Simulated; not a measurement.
# Cd8Ge8, r2SCAN: a self-consistent calculation at fixed positions

Program: an electronic-structure code (development build), plane waves with its own PAW datasets. The cell is a known structure type with other elements put in, at an estimated volume. It was generated, and needn't be a real material.

## Input

Lengths are in Å, energies in eV and positions fractional. Keys for the starting density, mixing and convergence are left out.

```yaml
crystal:
  lattice:
    - [6.074888, 0.0, 0.0]
    - [0.0, 7.747805, 0.0]
    - [0.0, 0.0, 8.004094]
  atoms:
    - { symbol: Cd, position: [0.456, 0.119, 0.872] }
    - { symbol: Cd, position: [0.044, 0.881, 0.372] }
    - { symbol: Cd, position: [0.956, 0.381, 0.128] }
    - { symbol: Cd, position: [0.544, 0.619, 0.628] }
    - { symbol: Cd, position: [0.544, 0.881, 0.128] }
    - { symbol: Cd, position: [0.956, 0.119, 0.628] }
    - { symbol: Cd, position: [0.044, 0.619, 0.872] }
    - { symbol: Cd, position: [0.456, 0.381, 0.372] }
    - { symbol: Ge, position: [0.136, 0.072, 0.108] }
    - { symbol: Ge, position: [0.364, 0.928, 0.608] }
    - { symbol: Ge, position: [0.636, 0.428, 0.892] }
    - { symbol: Ge, position: [0.864, 0.572, 0.392] }
    - { symbol: Ge, position: [0.864, 0.928, 0.892] }
    - { symbol: Ge, position: [0.636, 0.072, 0.392] }
    - { symbol: Ge, position: [0.364, 0.572, 0.108] }
    - { symbol: Ge, position: [0.136, 0.428, 0.608] }
kpoints:
  mp_grid: { grid: [3, 3, 3], shift: [0.5, 0.5, 0.0] }
magnetization:
  spin_polarized: false
scf:
  occupations: { method: fermi_dirac }
  lower_state_search: "off"
hamiltonian:
  pseudopotentials: { kind: paw }
  xc: r2scan
basis:
  ecutwfc: 500
```

## Result

- Free energy: -100562.8167 eV per cell, -6285.1760 eV per atom (its zero depends on the PAW datasets)
- Energy extrapolated to zero smearing: -100562.6351 eV per cell
- Valence electrons: 272
- k-points at the start of the run: 8
- Spin: not polarised

Electrons near each atom are the smooth valence density's integral over a sphere (radii in Å: Cd 1.40, Ge 1.40). The spheres may overlap, only waves up to 11 Å⁻¹ are summed, and the values aren't ionic charges.

| Atom | Electrons |
|---|---|
| Cd 1 | 18.81 |
| Cd 2 | 18.81 |
| Cd 3 | 18.81 |
| Cd 4 | 18.81 |
| Cd 5 | 18.81 |
| Cd 6 | 18.81 |
| Cd 7 | 18.81 |
| Cd 8 | 18.81 |
| Ge 9 | 12.88 |
| Ge 10 | 12.88 |
| Ge 11 | 12.88 |
| Ge 12 | 12.88 |
| Ge 13 | 12.88 |
| Ge 14 | 12.88 |
| Ge 15 | 12.88 |
| Ge 16 | 12.88 |

Long-wave Fourier components of the smooth valence density, as its integral over the cell times exp(-iG·r), in electrons:

| h k l | d, Å | Re | Im |
|---|---|---|---|
| 1 1 1 | 4.104 | -20.9 | 0.00 |
| 1 1 -1 | 4.104 | -20.9 | 0.00 |
| 1 -1 1 | 4.104 | -20.9 | 0.00 |
| 1 -1 -1 | 4.104 | -20.9 | 0.00 |
| 0 0 2 | 4.002 | 14.1 | 0.00 |
| 0 2 0 | 3.874 | 63.5 | 0.00 |
| 0 2 1 | 3.487 | 43.1 | 0.00 |
| 0 2 -1 | 3.487 | -43.1 | 0.00 |
| 1 0 2 | 3.342 | -29.0 | 0.00 |
| 1 0 -2 | 3.342 | 29.0 | 0.00 |
| 1 1 2 | 3.069 | -93.2 | 0.00 |
| 1 1 -2 | 3.069 | 93.2 | 0.00 |
| 1 -1 2 | 3.069 | 93.2 | 0.00 |
| 1 -1 -2 | 3.069 | -93.2 | 0.00 |

This state isn't known to be the ground state.
